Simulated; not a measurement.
# STm, PBE: a self-consistent calculation at fixed positions

Program: an electronic-structure code (development build), plane waves with its own PAW datasets. The cell is a known structure type with other elements put in, then strained and with its atoms displaced. It was generated, and needn't be a real material.

## Input

Lengths are in Å, energies in eV and positions fractional. Keys for the starting density, mixing and convergence are left out.

```yaml
crystal:
  lattice:
    - [-0.064936, 2.772684, 2.781577]
    - [2.745854, -0.063406, 2.780047]
    - [2.686345, 2.711644, -0.003896]
  atoms:
    - { symbol: S, position: [0.453167, 0.571501, 0.456002] }
    - { symbol: Tm, position: [0.042167, 0.962468, 0.955353] }
kpoints:
  mp_grid: { grid: [6, 6, 6], shift: [0.0, 0.5, 0.5] }
magnetization:
  spin_polarized: false
scf:
  occupations: { method: fermi_dirac }
  lower_state_search: "off"
hamiltonian:
  pseudopotentials: { kind: paw }
  xc: pbe
basis:
  ecutwfc: 420
```

## Result

- Free energy: -13817.3258 eV per cell, -6908.6629 eV per atom (its zero depends on the PAW datasets)
- Energy extrapolated to zero smearing: -13817.1571 eV per cell
- Valence electrons: 29
- k-points at the start of the run: 108
- Spin: not polarised

Electrons near each atom are the smooth valence density's integral over a sphere (radii in Å: S 1.32, Tm 1.40). The spheres may overlap, only waves up to 11 Å⁻¹ are summed, and the values aren't ionic charges.

| Atom | Electrons |
|---|---|
| S 1 | 5.56 |
| Tm 2 | 21.04 |

Long-wave Fourier components of the smooth valence density, as its integral over the cell times exp(-iG·r), in electrons:

| h k l | d, Å | Re | Im |
|---|---|---|---|
| 1 0 0 | 3.245 | 13.0 | -5.25 |
| 0 1 0 | 3.243 | 13.3 | 5.23 |
| 0 0 1 | 3.151 | 12.8 | 3.71 |
| 1 1 1 | 3.145 | 12.8 | 3.70 |
| 1 1 0 | 2.783 | 17.5 | -0.81 |
| 1 0 1 | 2.772 | 17.0 | 1.50 |
| 0 1 1 | 2.747 | 15.3 | 6.98 |
| 1 -1 0 | 1.996 | 10.8 | -5.03 |
| 0 1 -1 | 1.965 | 12.0 | -1.01 |
| 2 1 1 | 1.963 | 12.1 | 0.15 |
| 1 0 -1 | 1.957 | 10.5 | -5.88 |
| 1 2 1 | 1.953 | 10.7 | 5.08 |
| 1 1 2 | 1.908 | 10.1 | 5.85 |
| 1 -1 1 | 1.692 | 9.38 | -2.30 |

This state isn't known to be the ground state.
